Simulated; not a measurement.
# Ce4Se3O4, r2SCAN: a self-consistent calculation at fixed positions

Program: an electronic-structure code (development build), plane waves with its own PAW datasets. The cell is strained, with displaced atoms. It was generated, and needn't be a real material.

## Input

Lengths are in Å, energies in eV and positions fractional. Keys for the starting density, mixing and convergence are left out.

```yaml
crystal:
  lattice:
    - [-8.367267, 0.127871, -0.037596]
    - [0.060802, -4.025978, -0.001243]
    - [-0.001767, 2.014979, 6.515357]
  atoms:
    - { symbol: Ce, position: [0.992612, 0.986834, 0.00855] }
    - { symbol: Ce, position: [0.482886, 0.985868, 0.033057] }
    - { symbol: Ce, position: [0.766207, 0.63712, 0.36129] }
    - { symbol: Ce, position: [0.233034, 0.741581, 0.401718] }
    - { symbol: Se, position: [0.640435, 0.35534, 0.69842] }
    - { symbol: Se, position: [0.353625, 0.375522, 0.738962] }
    - { symbol: Se, position: [0.990003, 0.3225, 0.628315] }
    - { symbol: O, position: [0.74636, 0.092136, 0.179296] }
    - { symbol: O, position: [0.237938, 0.110251, 0.199228] }
    - { symbol: O, position: [0.022789, 0.607037, 0.178675] }
    - { symbol: O, position: [0.470007, 0.580083, 0.23541] }
kpoints:
  mp_grid: { grid: [2, 5, 3], shift: [0.0, 0.0, 0.0] }
magnetization:
  spin_polarized: false
scf:
  occupations: { method: fermi_dirac }
  lower_state_search: standard
hamiltonian:
  pseudopotentials: { kind: paw }
  xc: r2scan
basis:
  ecutwfc: 500
```

## Result

- Free energy: -45088.3110 eV per cell, -4098.9374 eV per atom (its zero depends on the PAW datasets)
- Energy extrapolated to zero smearing: -45087.8693 eV per cell
- Valence electrons: 120
- k-points at the start of the run: 16
- Spin: not polarised

Electrons near each atom are the smooth valence density's integral over a sphere (radii in Å: Ce 1.40, Se 1.40, O 0.95). The spheres may overlap, only waves up to 11 Å⁻¹ are summed, and the values aren't ionic charges.

| Atom | Electrons |
|---|---|
| Ce 1 | 9.37 |
| Ce 2 | 9.35 |
| Ce 3 | 9.35 |
| Ce 4 | 9.36 |
| Se 5 | 15.10 |
| Se 6 | 15.19 |
| Se 7 | 15.10 |
| O 8 | 5.76 |
| O 9 | 5.72 |
| O 10 | 5.77 |
| O 11 | 5.70 |

Long-wave Fourier components of the smooth valence density, as its integral over the cell times exp(-iG·r), in electrons:

| h k l | d, Å | Re | Im |
|---|---|---|---|
| 1 0 0 | 8.364 | -1.12 | -1.98 |
| 0 0 1 | 6.514 | -3.70 | 2.40 |
| 1 0 -1 | 5.162 | -4.95 | 4.27 |
| 1 0 1 | 5.117 | -5.83 | -8.57 |
| 2 0 0 | 4.182 | 6.53 | 2.91 |
| 0 1 -1 | 3.846 | -10.1 | 21.6 |
| 0 1 0 | 3.844 | -14.1 | -18.0 |
| 1 -1 0 | 3.536 | 1.69 | -3.22 |
| 2 0 -1 | 3.534 | 12.5 | -6.46 |
| 1 -1 1 | 3.530 | 4.40 | 4.38 |
| 2 0 1 | 3.505 | 9.65 | 12.7 |
| 1 1 -1 | 3.460 | 1.84 | 3.42 |
| 1 1 0 | 3.452 | 7.80 | 0.54 |
| 0 0 2 | 3.257 | -24.7 | -23.8 |

This state isn't known to be the ground state.
